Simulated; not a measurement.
# Cd2Bi2Ba2, RPBE: a self-consistent calculation at fixed positions

Program: an electronic-structure code (development build), plane waves with its own PAW datasets. The cell is a known structure type with other elements put in, then strained and with its atoms displaced. It was generated, and needn't be a real material.

## Input

Lengths are in Å, energies in eV and positions fractional. Keys for the starting density, mixing and convergence are left out.

```yaml
crystal:
  lattice:
    - [4.908231, 0.000454, -0.000706]
    - [-2.453722, 4.250792, -8.1e-05]
    - [-0.001429, -0.001015, 9.940085]
  atoms:
    - { symbol: Cd, position: [0.333898, 0.668011, 0.754099] }
    - { symbol: Cd, position: [0.664608, 0.321818, 0.241632] }
    - { symbol: Bi, position: [0.344581, 0.663999, 0.243173] }
    - { symbol: Bi, position: [0.670936, 0.325672, 0.752137] }
    - { symbol: Ba, position: [0.965225, 0.992908, 0.001292] }
    - { symbol: Ba, position: [0.989985, 0.997165, 0.501772] }
kpoints:
  mp_grid: { grid: [4, 4, 2], shift: [0.0, 0.0, 0.0] }
magnetization:
  spin_polarized: false
scf:
  occupations: { method: fermi_dirac }
  lower_state_search: "off"
hamiltonian:
  pseudopotentials: { kind: paw }
  xc: rpbe
basis:
  ecutwfc: 420
```

## Result

- Free energy: -53270.8779 eV per cell, -8878.4797 eV per atom (its zero depends on the PAW datasets)
- Energy extrapolated to zero smearing: -53270.7950 eV per cell
- Valence electrons: 90
- k-points at the start of the run: 20
- Spin: not polarised

Electrons near each atom are the smooth valence density's integral over a sphere (radii in Å: Cd 1.40, Bi 1.40, Ba 1.40). The spheres may overlap, only waves up to 11 Å⁻¹ are summed, and the values aren't ionic charges.

| Atom | Electrons |
|---|---|
| Cd 1 | 18.82 |
| Cd 2 | 18.82 |
| Bi 3 | 12.99 |
| Bi 4 | 12.99 |
| Ba 5 | 7.38 |
| Ba 6 | 7.36 |

Long-wave Fourier components of the smooth valence density, as its integral over the cell times exp(-iG·r), in electrons:

| h k l | d, Å | Re | Im |
|---|---|---|---|
| 0 0 1 | 9.940 | 2.31 | 0.06 |
| 0 0 2 | 4.970 | -44.4 | -1.85 |
| 1 0 0 | 4.251 | -16.6 | 2.02 |
| 0 1 0 | 4.251 | -14.4 | -0.47 |
| 1 -1 0 | 4.250 | -16.6 | 2.54 |
| 1 0 -1 | 3.909 | -10.7 | -0.07 |
| 0 1 -1 | 3.909 | 9.12 | 0.30 |
| 1 -1 -1 | 3.908 | 8.00 | 1.29 |
| 0 1 1 | 3.908 | -10.8 | -0.31 |
| 1 0 1 | 3.908 | 8.60 | 1.88 |
| 1 -1 1 | 3.908 | -9.95 | -0.11 |
| 0 0 3 | 3.313 | -4.80 | -0.16 |
| 1 0 -2 | 3.231 | 29.6 | 0.18 |
| 0 1 -2 | 3.231 | 30.2 | 0.49 |

This state isn't known to be the ground state.
